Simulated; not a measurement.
# Ba2Au4S4, r2SCAN: a self-consistent calculation at fixed positions

Program: an electronic-structure code (development build), plane waves with its own PAW datasets. The cell is strained, with displaced atoms. It was generated, and needn't be a real material.

## Input

Lengths are in Å, energies in eV and positions fractional. Keys for the starting density, mixing and convergence are left out.

```yaml
crystal:
  lattice:
    - [0.022442, 6.579841, 0.00549]
    - [6.527885, 0.022442, -0.004998]
    - [3.280165, 3.295648, -6.587978]
  atoms:
    - { symbol: Ba, position: [0.37333, 0.625678, 0.76014] }
    - { symbol: Ba, position: [0.600166, 0.376154, 0.262853] }
    - { symbol: Au, position: [0.992311, 0.484449, 0.506055] }
    - { symbol: Au, position: [0.499622, 0.995086, 0.996259] }
    - { symbol: Au, position: [0.004168, 0.010403, 0.495764] }
    - { symbol: Au, position: [0.99426, 0.996387, 0.993266] }
    - { symbol: S, position: [0.121274, 0.379628, 0.251811] }
    - { symbol: S, position: [0.386326, 0.140077, 0.720352] }
    - { symbol: S, position: [0.871229, 0.620936, 0.753213] }
    - { symbol: S, position: [0.624778, 0.85917, 0.262279] }
kpoints:
  mp_grid: { grid: [3, 3, 3], shift: [0.0, 0.0, 0.5] }
magnetization:
  spin_polarized: false
scf:
  occupations: { method: gaussian, width: 0.012 }
  lower_state_search: "off"
hamiltonian:
  pseudopotentials: { kind: paw }
  xc: r2scan
basis:
  ecutwfc: 500
```

## Result

- Free energy: -68216.7061 eV per cell, -6821.6706 eV per atom (its zero depends on the PAW datasets)
- Energy extrapolated to zero smearing: -68216.7061 eV per cell
- Valence electrons: 120
- k-points at the start of the run: 14
- Spin: not polarised

Electrons near each atom are the smooth valence density's integral over a sphere (radii in Å: Ba 1.40, Au 1.40, S 1.32). The spheres may overlap, only waves up to 11 Å⁻¹ are summed, and the values aren't ionic charges.

| Atom | Electrons |
|---|---|
| Ba 1 | 7.30 |
| Ba 2 | 7.32 |
| Au 3 | 17.95 |
| Au 4 | 17.78 |
| Au 5 | 17.91 |
| Au 6 | 17.82 |
| S 7 | 5.58 |
| S 8 | 5.36 |
| S 9 | 5.42 |
| S 10 | 5.39 |

Long-wave Fourier components of the smooth valence density, as its integral over the cell times exp(-iG·r), in electrons:

| h k l | d, Å | Re | Im |
|---|---|---|---|
| 0 0 1 | 6.588 | -1.45 | 1.24 |
| 1 0 0 | 5.891 | 22.3 | 0.46 |
| 1 0 1 | 5.883 | -23.3 | 0.91 |
| 0 1 1 | 5.853 | 23.1 | 4.90 |
| 0 1 0 | 5.846 | 22.3 | -1.72 |
| 1 1 1 | 4.650 | 0.82 | 3.29 |
| 1 -1 0 | 4.618 | 1.19 | 2.01 |
| 1 1 0 | 3.799 | -4.69 | -2.12 |
| 1 1 2 | 3.799 | 4.65 | 0.50 |
| 1 -1 -1 | 3.786 | -4.85 | 1.92 |
| 1 -1 1 | 3.778 | 4.58 | -1.25 |
| 1 0 -1 | 3.656 | -31.9 | -0.60 |
| 1 0 2 | 3.650 | 32.5 | 0.85 |
| 0 1 2 | 3.647 | 32.8 | 0.24 |

This state isn't known to be the ground state.
